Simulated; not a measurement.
# Ce2Ag2Ge2, r2SCAN: a self-consistent calculation at fixed positions

Program: an electronic-structure code (development build), plane waves with its own PAW datasets. The cell is strained, with displaced atoms. It was generated, and needn't be a real material.

## Input

Lengths are in Å, energies in eV and positions fractional. Keys for the starting density, mixing and convergence are left out.

```yaml
crystal:
  lattice:
    - [2.228229, 3.84403, 0.012853]
    - [-2.205681, 3.831012, 0.035966]
    - [-0.039219, 0.047827, 7.566504]
  atoms:
    - { symbol: Ce, position: [0.046485, 0.956563, 0.245125] }
    - { symbol: Ce, position: [0.969655, 0.975557, 0.763327] }
    - { symbol: Ag, position: [0.353576, 0.317948, 0.007055] }
    - { symbol: Ag, position: [0.67398, 0.678656, 0.493953] }
    - { symbol: Ge, position: [0.369404, 0.306165, 0.447931] }
    - { symbol: Ge, position: [0.704128, 0.612445, 0.957535] }
kpoints:
  mp_grid: { grid: [5, 5, 3], shift: [0.5, 0.5, 0.5] }
magnetization:
  spin_polarized: true
scf:
  occupations: { method: methfessel_paxton, width: 0.047 }
hamiltonian:
  pseudopotentials: { kind: paw }
  xc: r2scan
basis:
  ecutwfc: 500
```

## Result

- Free energy: -36996.1449 eV per cell, -6166.0241 eV per atom (its zero depends on the PAW datasets)
- Energy extrapolated to zero smearing: -36996.1450 eV per cell
- Valence electrons: 90
- k-points at the start of the run: 38
- Spin: collinear
- Total spin moment of the cell: about 2.0 μB

Electrons near each atom are the smooth valence density's integral over a sphere (radii in Å: Ce 1.40, Ag 1.40, Ge 1.40). The spheres may overlap, only waves up to 11 Å⁻¹ are summed, and the values aren't ionic charges. The spin moments are the program's own, from other spheres that don't overlap.

| Atom | Electrons | Spin moment, μB |
|---|---|---|
| Ce 1 | 9.38 | 0.94 |
| Ce 2 | 9.38 | 0.95 |
| Ag 3 | 18.38 | 0.00 |
| Ag 4 | 18.32 | -0.01 |
| Ge 5 | 13.22 | -0.02 |
| Ge 6 | 13.27 | -0.03 |

Long-wave Fourier components of the smooth valence density, as its integral over the cell times exp(-iG·r), in electrons:

| h k l | d, Å | Re | Im |
|---|---|---|---|
| 0 0 1 | 7.566 | 1.37 | -2.25 |
| 1 0 0 | 3.849 | -13.8 | 3.27 |
| 1 1 0 | 3.837 | -12.7 | 3.03 |
| 0 1 0 | 3.829 | -12.1 | -0.58 |
| 0 0 2 | 3.783 | 34.5 | 12.8 |
| 1 1 1 | 3.440 | 6.48 | 5.84 |
| 0 1 1 | 3.438 | -7.79 | -9.33 |
| 1 0 -1 | 3.434 | 10.4 | -8.44 |
| 1 0 1 | 3.427 | -5.36 | -3.92 |
| 1 1 -1 | 3.405 | -0.97 | 4.54 |
| 0 1 -1 | 3.396 | 1.07 | -8.58 |
| 0 1 2 | 2.712 | -25.2 | -8.41 |
| 1 1 2 | 2.711 | -25.5 | -5.06 |
| 1 0 -2 | 2.702 | -24.5 | 8.18 |

This state isn't known to be the ground state. An open f shell has many self-consistent states, and a run often ends in a higher one.
